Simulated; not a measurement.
# Fe2Cr4O8, PBE +U: a self-consistent calculation at fixed positions

Program: an electronic-structure code (development build), plane waves with its own PAW datasets. The cell is a known structure type with other elements put in, at an estimated volume. It was generated, and needn't be a real material.

## Input

Lengths are in Å, energies in eV and positions fractional. Keys for the starting density, mixing and convergence are left out.

```yaml
crystal:
  lattice:
    - [0.0, 4.10009784, 4.10009784]
    - [4.10009784, 0.0, 4.10009784]
    - [4.10009784, 4.10009784, 0.0]
  atoms:
    - { symbol: Fe, position: [0.125, 0.125, 0.125] }
    - { symbol: Fe, position: [0.875, 0.875, 0.875] }
    - { symbol: Cr, position: [0.5, 0.5, 0.5] }
    - { symbol: Cr, position: [0.0, 0.5, 0.5] }
    - { symbol: Cr, position: [0.5, 0.5, 0.0] }
    - { symbol: Cr, position: [0.5, 0.0, 0.5] }
    - { symbol: O, position: [0.2617, 0.2617, 0.2617] }
    - { symbol: O, position: [0.2851, 0.7383, 0.7383] }
    - { symbol: O, position: [0.2617, 0.2617, 0.7149] }
    - { symbol: O, position: [0.7383, 0.2851, 0.7383] }
    - { symbol: O, position: [0.7149, 0.2617, 0.2617] }
    - { symbol: O, position: [0.7383, 0.7383, 0.7383] }
    - { symbol: O, position: [0.2617, 0.7149, 0.2617] }
    - { symbol: O, position: [0.7383, 0.7383, 0.2851] }
kpoints:
  mp_grid: { grid: [4, 4, 4], shift: [0.0, 0.0, 0.0] }
magnetization:
  spin_polarized: true
scf:
  occupations: { method: fermi_dirac }
hamiltonian:
  pseudopotentials: { kind: paw }
  xc: pbe
  hubbard:
    projectors: all-electron-ortho-atomic
    sites:
      - { species: Cr, l: d, u_eff: 3.58 }
      - { species: Fe, l: d, u_eff: 4.39 }
basis:
  ecutwfc: 420
```

## Result

- Free energy: -27004.3681 eV per cell, -1928.8834 eV per atom (its zero depends on the PAW datasets)
- Energy extrapolated to zero smearing: -27004.3681 eV per cell
- Valence electrons: 136
- k-points at the start of the run: 36 (the crystal's symmetry wasn't imposed)
- Spin: collinear
- Total spin moment of the cell: about 4.0 μB

Electrons near each atom are the smooth valence density's integral over a sphere (radii in Å: Fe 1.40, Cr 1.40, O 0.95). The spheres may overlap, only waves up to 11 Å⁻¹ are summed, and the values aren't ionic charges. The spin moments are the program's own, from other spheres that don't overlap.

| Atom | Electrons | Spin moment, μB |
|---|---|---|
| Fe 1 | 15.94 | -3.21 |
| Fe 2 | 15.94 | -3.21 |
| Cr 3 | 14.40 | 2.40 |
| Cr 4 | 14.40 | 2.40 |
| Cr 5 | 14.40 | 2.40 |
| Cr 6 | 14.40 | 2.40 |
| O 7 | 5.84 | -0.04 |
| O 8 | 5.84 | -0.04 |
| O 9 | 5.84 | -0.04 |
| O 10 | 5.84 | -0.04 |
| O 11 | 5.84 | -0.04 |
| O 12 | 5.84 | -0.04 |
| O 13 | 5.84 | -0.04 |
| O 14 | 5.84 | -0.04 |

Long-wave Fourier components of the smooth valence density, as its integral over the cell times exp(-iG·r), in electrons:

| h k l | d, Å | Re | Im |
|---|---|---|---|
| 0 0 1 | 4.734 | -8.59 | 0.00 |
| 0 1 0 | 4.734 | -8.59 | 0.00 |
| 1 0 0 | 4.734 | -8.59 | 0.00 |
| 1 1 1 | 4.734 | 8.60 | 0.00 |
| 0 1 -1 | 2.899 | 22.9 | 0.00 |
| 1 0 -1 | 2.899 | 23.0 | 0.00 |
| 1 1 2 | 2.899 | -23.0 | 0.00 |
| 1 2 1 | 2.899 | -23.0 | 0.00 |
| 1 -1 0 | 2.899 | 23.0 | 0.00 |
| 2 1 1 | 2.899 | -22.9 | 0.00 |
| 0 1 2 | 2.473 | -29.4 | 0.00 |
| 0 2 1 | 2.473 | -29.4 | 0.00 |
| 1 0 2 | 2.473 | -29.2 | 0.00 |
| 1 1 -1 | 2.473 | 29.2 | 0.00 |

This state isn't known to be the ground state.
